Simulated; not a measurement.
# CuNiP2, LDA with spin-orbit coupling: a self-consistent calculation at fixed positions

Program: an electronic-structure code (development build), plane waves with its own PAW datasets. The cell is a known structure type with other elements put in, then strained and with its atoms displaced. It was generated, and needn't be a real material.

## Input

Lengths are in Å, energies in eV and positions fractional. Keys for the starting density, mixing and convergence are left out.

```yaml
crystal:
  lattice:
    - [3.680368, -0.086466, 0.042671]
    - [-1.915066, 3.172217, -0.040701]
    - [0.054123, -0.028362, 4.508677]
  atoms:
    - { symbol: Cu, position: [0.969147, 0.931734, 0.040595], spin: 1, spin_axis: [0.012, -0.00629, 0.99991] }
    - { symbol: Ni, position: [0.993556, 0.030441, 0.484475], spin: 2, spin_axis: [0.012, -0.00629, 0.99991] }
    - { symbol: P, position: [0.380203, 0.742208, 0.285737] }
    - { symbol: P, position: [0.749147, 0.402234, 0.666288] }
kpoints:
  mp_grid: { grid: [6, 6, 4], shift: [0.0, 0.0, 0.0] }
magnetization:
  noncollinear: true
  spin_orbit: true
scf:
  occupations: { method: fermi_dirac }
hamiltonian:
  pseudopotentials: { kind: paw_fr }
  xc: lda
basis:
  ecutwfc: 420
```

## Result

- Free energy: -13781.4756 eV per cell, -3445.3689 eV per atom (its zero depends on the PAW datasets)
- Energy extrapolated to zero smearing: -13781.4499 eV per cell
- Valence electrons: 47
- k-points at the start of the run: 144
- Spin: spinor wavefunctions, with every site's spin moment under 0.01 μB

Electrons near each atom are the smooth valence density's integral over a sphere (radii in Å: Cu 1.40, Ni 1.38, P 1.39). The spheres may overlap, only waves up to 11 Å⁻¹ are summed, and the values aren't ionic charges.

| Atom | Electrons |
|---|---|
| Cu 1 | 19.35 |
| Ni 2 | 18.98 |
| P 3 | 5.01 |
| P 4 | 4.81 |

Long-wave Fourier components of the smooth valence density, as its integral over the cell times exp(-iG·r), in electrons:

| h k l | d, Å | Re | Im |
|---|---|---|---|
| 0 0 1 | 4.508 | -1.75 | -6.09 |
| 1 -1 0 | 3.237 | 25.9 | -0.35 |
| 0 1 0 | 3.126 | 25.5 | 4.36 |
| 1 0 0 | 3.106 | 27.0 | 4.04 |
| 1 -1 1 | 2.663 | 2.37 | -10.2 |
| 1 -1 -1 | 2.597 | -0.21 | -1.28 |
| 0 1 -1 | 2.583 | -2.88 | 13.0 |
| 1 0 1 | 2.574 | -0.59 | -2.19 |
| 0 1 1 | 2.555 | 2.90 | 2.80 |
| 1 0 -1 | 2.541 | 1.47 | 5.34 |
| 0 0 2 | 2.254 | 21.1 | -4.17 |
| 1 -1 2 | 1.873 | 16.7 | -3.21 |
| 1 -2 0 | 1.851 | 17.4 | -2.46 |
| 0 1 -2 | 1.838 | 15.3 | 4.74 |

This state isn't known to be the ground state.
